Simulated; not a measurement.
# STh, a composed functional: a self-consistent calculation at fixed positions

Program: an electronic-structure code (development build), plane waves with its own PAW datasets. The cell is a known structure type with other elements put in, at an estimated volume. It was generated, and needn't be a real material.

## Input

Lengths are in Å, energies in eV and positions fractional. Keys for the starting density, mixing and convergence are left out.

```yaml
crystal:
  lattice:
    - [3.779498, 0.0, 0.0]
    - [-1.889749, 3.273147, 0.0]
    - [0.0, 0.0, 3.610267]
  atoms:
    - { symbol: S, position: [0.3333, 0.6667, 0.5] }
    - { symbol: Th, position: [0.0, 0.0, 0.0] }
kpoints:
  mp_grid: { grid: [6, 6, 5], shift: [0.0, 0.0, 0.5] }
magnetization:
  spin_polarized: false
scf:
  occupations: { method: fermi_dirac }
  lower_state_search: "off"
hamiltonian:
  pseudopotentials: { kind: paw }
  xc: { exchange: { slater: 0.63, b88: 0.37 }, correlation: pbe }
basis:
  ecutwfc: 420
```

## Result

- Free energy: -13833.7620 eV per cell, -6916.8810 eV per atom (its zero depends on the PAW datasets)
- Energy extrapolated to zero smearing: -13833.7329 eV per cell
- Valence electrons: 18
- k-points at the start of the run: 39
- Spin: not polarised

Electrons near each atom are the smooth valence density's integral over a sphere (radii in Å: S 1.32, Th 1.40). The spheres may overlap, only waves up to 11 Å⁻¹ are summed, and the values aren't ionic charges.

| Atom | Electrons |
|---|---|
| S 1 | 5.56 |
| Th 2 | 8.69 |

Long-wave Fourier components of the smooth valence density, as the integral over the cell of the density times exp(-iG·r), in electrons:

| h k l | d, Å | Re | Im |
|---|---|---|---|
| 0 0 1 | 3.610 | 1.93 | 0.00 |
| 0 1 0 | 3.273 | 3.00 | 2.56 |
| 1 0 0 | 3.273 | 3.00 | -2.56 |
| 1 -1 0 | 3.273 | 3.00 | 2.56 |
| 0 1 1 | 2.425 | 3.00 | -1.42 |
| 0 1 -1 | 2.425 | 3.00 | -1.42 |
| 1 0 1 | 2.425 | 3.00 | 1.42 |
| 1 0 -1 | 2.425 | 3.00 | 1.42 |
| 1 -1 1 | 2.425 | 3.00 | -1.42 |
| 1 -1 -1 | 2.425 | 3.00 | -1.42 |
| 1 1 0 | 1.890 | 1.38 | 0.00 |
| 1 -2 0 | 1.890 | 1.38 | 0.00 |
| 2 -1 0 | 1.890 | 1.38 | 0.00 |
| 0 0 2 | 1.805 | 1.03 | 0.00 |

This state isn't known to be the ground state.
